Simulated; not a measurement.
# Eu3CoO, HSE06: a self-consistent calculation at fixed positions

Program: an electronic-structure code (development build), plane waves with its own PAW datasets. The cell is a known structure type with other elements put in, at an estimated volume. It was generated, and needn't be a real material.

## Input

Lengths are in Å, energies in eV and positions fractional. Keys for the starting density, mixing and convergence are left out.

```yaml
crystal:
  lattice:
    - [4.838489, 0.0, 0.0]
    - [0.0, 4.838489, 0.0]
    - [0.0, 0.0, 4.838489]
  atoms:
    - { symbol: Eu, position: [0.5, 0.0, 0.0], spin: 7.0 }
    - { symbol: Eu, position: [0.0, 0.5, 0.0], spin: -7.0 }
    - { symbol: Eu, position: [0.0, 0.0, 0.5], spin: 7.0 }
    - { symbol: Co, position: [0.5, 0.5, 0.5], spin: -3.0 }
    - { symbol: O, position: [0.0, 0.0, 0.0] }
kpoints:
  mp_grid: { grid: [4, 4, 4], shift: [0, 0, 0] }
magnetization:
  spin_polarized: true
scf:
  occupations: { method: fermi_dirac }
hamiltonian:
  pseudopotentials: { kind: paw }
  xc: hse06
basis:
  ecutwfc: 420
```

## Result

- Free energy: -31999.5182 eV per cell, -6399.9036 eV per atom (its zero depends on the PAW datasets)
- Energy extrapolated to zero smearing: -31999.4828 eV per cell
- Valence electrons: 74
- k-points at the start of the run: 18
- Spin: collinear
- Total spin moment of the cell: about 6.2 μB

Electrons near each atom are the smooth valence density's integral over a sphere (radii in Å: Eu 1.40, Co 1.39, O 0.95). The spheres may overlap, only waves up to 11 Å⁻¹ are summed, and the values aren't ionic charges. The spin moments are the program's own, from other spheres that don't overlap.

| Atom | Electrons | Spin moment, μB |
|---|---|---|
| Eu 1 | 14.96 | 6.75 |
| Eu 2 | 14.95 | -6.66 |
| Eu 3 | 14.96 | 6.75 |
| Co 4 | 16.08 | -1.92 |
| O 5 | 5.77 | -0.02 |

Long-wave Fourier components of the smooth valence density, as its integral over the cell times exp(-iG·r), in electrons:

| h k l | d, Å | Re | Im |
|---|---|---|---|
| 0 0 1 | 4.838 | 3.64 | 0.00 |
| 0 1 0 | 4.838 | 3.62 | 0.00 |
| 1 0 0 | 4.838 | 3.64 | 0.00 |
| 0 1 1 | 3.421 | 7.41 | 0.00 |
| 0 1 -1 | 3.421 | 7.41 | 0.00 |
| 1 0 1 | 3.421 | 7.38 | 0.00 |
| 1 0 -1 | 3.421 | 7.38 | 0.00 |
| 1 1 0 | 3.421 | 7.41 | 0.00 |
| 1 -1 0 | 3.421 | 7.41 | 0.00 |
| 1 1 1 | 2.793 | -35.2 | 0.00 |
| 1 1 -1 | 2.793 | -35.2 | 0.00 |
| 1 -1 1 | 2.793 | -35.2 | 0.00 |
| 1 -1 -1 | 2.793 | -35.2 | 0.00 |
| 0 0 2 | 2.419 | 38.8 | 0.00 |

This state isn't known to be the ground state. A hybrid can settle in a wrong state on a partly filled d or f shell, so these values are doubtful.
